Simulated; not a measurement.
# Ti2S4H2, r2SCAN +U: a self-consistent calculation at fixed positions

Program: an electronic-structure code (development build), plane waves with its own PAW datasets. The cell is a known structure type with other elements put in, at an estimated volume. It was generated, and needn't be a real material.

## Input

Lengths are in Å, energies in eV and positions fractional. Keys for the starting density, mixing and convergence are left out.

```yaml
crystal:
  lattice:
    - [1.64114351, 2.84254425, 0.0]
    - [-1.64114252, 2.84254425, 5.48884011]
    - [3.28228603, 0.0, 5.48884011]
  atoms:
    - { symbol: Ti, position: [0.0, 0.0, 0.0], spin: 1.0 }
    - { symbol: Ti, position: [0.5, 0.5, 0.5], spin: -1.0 }
    - { symbol: S, position: [0.375, 0.2917, 0.9583], spin: 0.0 }
    - { symbol: S, position: [0.875, 0.7917, 0.4583], spin: 0.0 }
    - { symbol: S, position: [0.125, 0.2083, 0.5417], spin: 0.0 }
    - { symbol: S, position: [0.625, 0.7083, 0.0417], spin: 0.0 }
    - { symbol: H, position: [0.25, 0.75, 0.75], spin: 0.0 }
    - { symbol: H, position: [0.75, 0.25, 0.25], spin: 0.0 }
kpoints:
  mp_grid: { grid: [6, 4, 4], shift: [0.0, 0.0, 0.0] }
magnetization:
  spin_polarized: true
scf:
  occupations: { method: fermi_dirac }
hamiltonian:
  pseudopotentials: { kind: paw }
  xc: r2scan
  hubbard:
    projectors: all-electron-ortho-atomic
    sites: [{ species: Ti, l: d, u_eff: 4.75 }]
basis:
  ecutwfc: 500
```

## Result

- Free energy: -8658.6737 eV per cell, -1082.3342 eV per atom (its zero depends on the PAW datasets)
- Energy extrapolated to zero smearing: -8658.6449 eV per cell
- Valence electrons: 50
- k-points at the start of the run: 52
- Spin: collinear
- Total spin moment of the cell: about -2.0 μB

Electrons near each atom are the smooth valence density's integral over a sphere (radii in Å: Ti 1.40, S 1.32, H 0.66). The spheres may overlap, only waves up to 11 Å⁻¹ are summed, and the values aren't ionic charges. The spin moments are the program's own, from other spheres that don't overlap.

| Atom | Electrons | Spin moment, μB |
|---|---|---|
| Ti 1 | 11.35 | -0.20 |
| Ti 2 | 11.45 | -0.75 |
| S 3 | 5.61 | 0.00 |
| S 4 | 5.62 | 0.01 |
| S 5 | 5.62 | 0.01 |
| S 6 | 5.61 | 0.00 |
| H 7 | 0.44 | -0.36 |
| H 8 | 0.44 | -0.36 |

Long-wave Fourier components of the smooth valence density, as its integral over the cell times exp(-iG·r), in electrons:

| h k l | d, Å | Re | Im |
|---|---|---|---|
| 0 1 1 | 5.489 | 18.3 | 0.00 |
| 0 0 1 | 5.048 | -0.09 | 0.00 |
| 0 1 0 | 5.048 | -0.05 | 0.00 |
| 1 0 0 | 3.145 | -0.04 | 0.00 |
| 1 1 1 | 3.145 | -0.04 | 0.00 |
| 0 1 2 | 3.077 | -0.09 | 0.00 |
| 0 2 1 | 3.077 | -0.17 | 0.00 |
| 1 1 0 | 2.842 | 9.99 | 0.00 |
| 1 0 1 | 2.842 | 9.98 | 0.00 |
| 0 1 -1 | 2.842 | 10.0 | 0.00 |
| 0 2 2 | 2.744 | 5.47 | 0.00 |
| 1 0 -1 | 2.524 | 4.87 | 0.00 |
| 1 1 2 | 2.524 | 4.87 | 0.00 |
| 1 2 1 | 2.524 | 17.9 | 0.00 |

This state isn't known to be the ground state.
